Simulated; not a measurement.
# S4NbW2, a composed functional: a self-consistent calculation at fixed positions

Program: an electronic-structure code (development build), plane waves with its own PAW datasets. The cell is a known structure type with other elements put in, at an estimated volume. It was generated, and needn't be a real material.

## Input

Lengths are in Å, energies in eV and positions fractional. Keys for the starting density, mixing and convergence are left out.

```yaml
crystal:
  lattice:
    - [0.0, 3.31156, 0.0]
    - [6.087909, 0.0, 0.0]
    - [-2.740807, 1.65578, -5.963551]
  atoms:
    - { symbol: S, position: [0.3675, 0.9726, 0.265] }
    - { symbol: S, position: [0.6325, 0.0274, 0.735] }
    - { symbol: Nb, position: [0.0, 0.0, 0.0] }
    - { symbol: S, position: [0.8938, 0.4493, 0.2124] }
    - { symbol: S, position: [0.1062, 0.5507, 0.7876] }
    - { symbol: W, position: [0.2561, 0.6904, 0.4878] }
    - { symbol: W, position: [0.7439, 0.3096, 0.5122] }
kpoints:
  mp_grid: { grid: [4, 2, 2], shift: [0, 0, 0] }
magnetization:
  spin_polarized: false
scf:
  occupations: { method: fermi_dirac }
hamiltonian:
  pseudopotentials: { kind: paw }
  xc:
    exchange: pbe
    correlation: pbe
    exx: { coeff: 0.226, omega: 0.234 }
basis:
  ecutwfc: 420
```

## Result

The hybrid ran on the mesh above. Its free energy and density were then corrected to a 6×3×3 mesh, by adding the change that a PBE run showed between the two meshes.

- Free energy: -28939.4092 eV per cell, -4134.2013 eV per atom (its zero depends on the PAW datasets)
- Valence electrons: 65
- k-points at the start of the run: 12
- Spin: not polarised

Electrons near each atom are the smooth valence density's integral over a sphere (radii in Å: S 1.32, Nb 1.40, W 1.40). The spheres may overlap, only waves up to 11 Å⁻¹ are summed, and the values aren't ionic charges.

| Atom | Electrons |
|---|---|
| S 1 | 5.59 |
| S 2 | 5.59 |
| Nb 3 | 11.57 |
| S 4 | 5.61 |
| S 5 | 5.61 |
| W 6 | 12.45 |
| W 7 | 12.45 |

Long-wave Fourier components of the smooth valence density, as its integral over the cell times exp(-iG·r), in electrons:

| h k l | d, Å | Re | Im |
|---|---|---|---|
| 0 0 1 | 5.964 | -11.1 | 0.00 |
| 0 1 0 | 5.532 | 2.44 | 0.00 |
| 0 1 -1 | 5.309 | 15.2 | 0.00 |
| 0 1 1 | 3.408 | 12.2 | 0.00 |
| 0 1 -2 | 3.253 | 4.01 | 0.00 |
| 1 0 0 | 3.191 | 7.23 | 0.00 |
| 1 0 1 | 3.191 | 7.24 | 0.00 |
| 0 2 -1 | 3.040 | 13.9 | 0.00 |
| 0 0 2 | 2.982 | 11.3 | 0.00 |
| 1 1 0 | 2.908 | 14.4 | 0.00 |
| 1 -1 1 | 2.908 | 14.4 | 0.00 |
| 0 2 0 | 2.766 | 4.41 | 0.00 |
| 0 2 -2 | 2.654 | -11.9 | 0.00 |
| 1 1 1 | 2.639 | -12.4 | 0.00 |

This state isn't known to be the ground state.
